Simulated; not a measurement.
# Sr2B4Ir4, PBE: a self-consistent calculation at fixed positions

Program: an electronic-structure code (development build), plane waves with its own PAW datasets. The cell is strained, with displaced atoms. It was generated, and needn't be a real material.

## Input

Lengths are in Å, energies in eV and positions fractional. Keys for the starting density, mixing and convergence are left out.

```yaml
crystal:
  lattice:
    - [0.063917, 4.616704, 2.924737]
    - [-0.004819, -4.736615, 3.111837]
    - [5.22393, 0.099144, -2.965715]
  atoms:
    - { symbol: Sr, position: [0.006919, 0.99112, 0.00688] }
    - { symbol: Sr, position: [0.755747, 0.257901, 0.494053] }
    - { symbol: B, position: [0.326274, 0.67849, 0.00589] }
    - { symbol: B, position: [0.678899, 0.305609, 0.023494] }
    - { symbol: B, position: [0.432124, 0.586855, 0.502279] }
    - { symbol: B, position: [0.077635, 0.932764, 0.50713] }
    - { symbol: Ir, position: [0.381484, 0.367941, 0.730811] }
    - { symbol: Ir, position: [0.623432, 0.618947, 0.269775] }
    - { symbol: Ir, position: [0.379429, 0.893072, 0.768049] }
    - { symbol: Ir, position: [0.122304, 0.627006, 0.258979] }
kpoints:
  mp_grid: { grid: [4, 4, 4], shift: [0.0, 0.5, 0.5] }
magnetization:
  spin_polarized: false
scf:
  occupations: { method: fermi_dirac }
  lower_state_search: "off"
hamiltonian:
  pseudopotentials: { kind: paw }
  xc: pbe
basis:
  ecutwfc: 420
```

## Result

- Free energy: -55458.7721 eV per cell, -5545.8772 eV per atom (its zero depends on the PAW datasets)
- Energy extrapolated to zero smearing: -55458.7342 eV per cell
- Valence electrons: 100
- k-points at the start of the run: 32
- Spin: not polarised

Electrons near each atom are the smooth valence density's integral over a sphere (radii in Å: Sr 1.40, B 1.15, Ir 1.40). The spheres may overlap, only waves up to 11 Å⁻¹ are summed, and the values aren't ionic charges.

| Atom | Electrons |
|---|---|
| Sr 1 | 8.17 |
| Sr 2 | 8.19 |
| B 3 | 3.06 |
| B 4 | 3.18 |
| B 5 | 3.44 |
| B 6 | 3.26 |
| Ir 7 | 16.32 |
| Ir 8 | 16.51 |
| Ir 9 | 16.48 |
| Ir 10 | 16.52 |

Long-wave Fourier components of the smooth valence density, as its integral over the cell times exp(-iG·r), in electrons:

| h k l | d, Å | Re | Im |
|---|---|---|---|
| 0 0 1 | 5.252 | -2.70 | -0.95 |
| 1 -1 0 | 4.673 | -0.27 | -3.61 |
| 0 1 0 | 4.650 | -12.8 | 12.6 |
| 0 1 -1 | 4.618 | -10.2 | -14.8 |
| 1 0 0 | 4.543 | -14.3 | -13.4 |
| 1 0 -1 | 4.456 | -13.0 | 13.6 |
| 1 -1 1 | 3.518 | 4.31 | -0.02 |
| 1 -1 -1 | 3.465 | 1.94 | -0.63 |
| 1 1 -1 | 3.016 | -0.23 | 1.59 |
| 0 1 1 | 2.910 | 20.8 | 18.6 |
| 1 0 1 | 2.898 | 17.1 | -18.0 |
| 0 1 -2 | 2.886 | 21.0 | -15.5 |
| 1 0 -2 | 2.831 | 17.5 | 16.6 |
| 1 -2 1 | 2.722 | -5.42 | -7.07 |

This state isn't known to be the ground state.
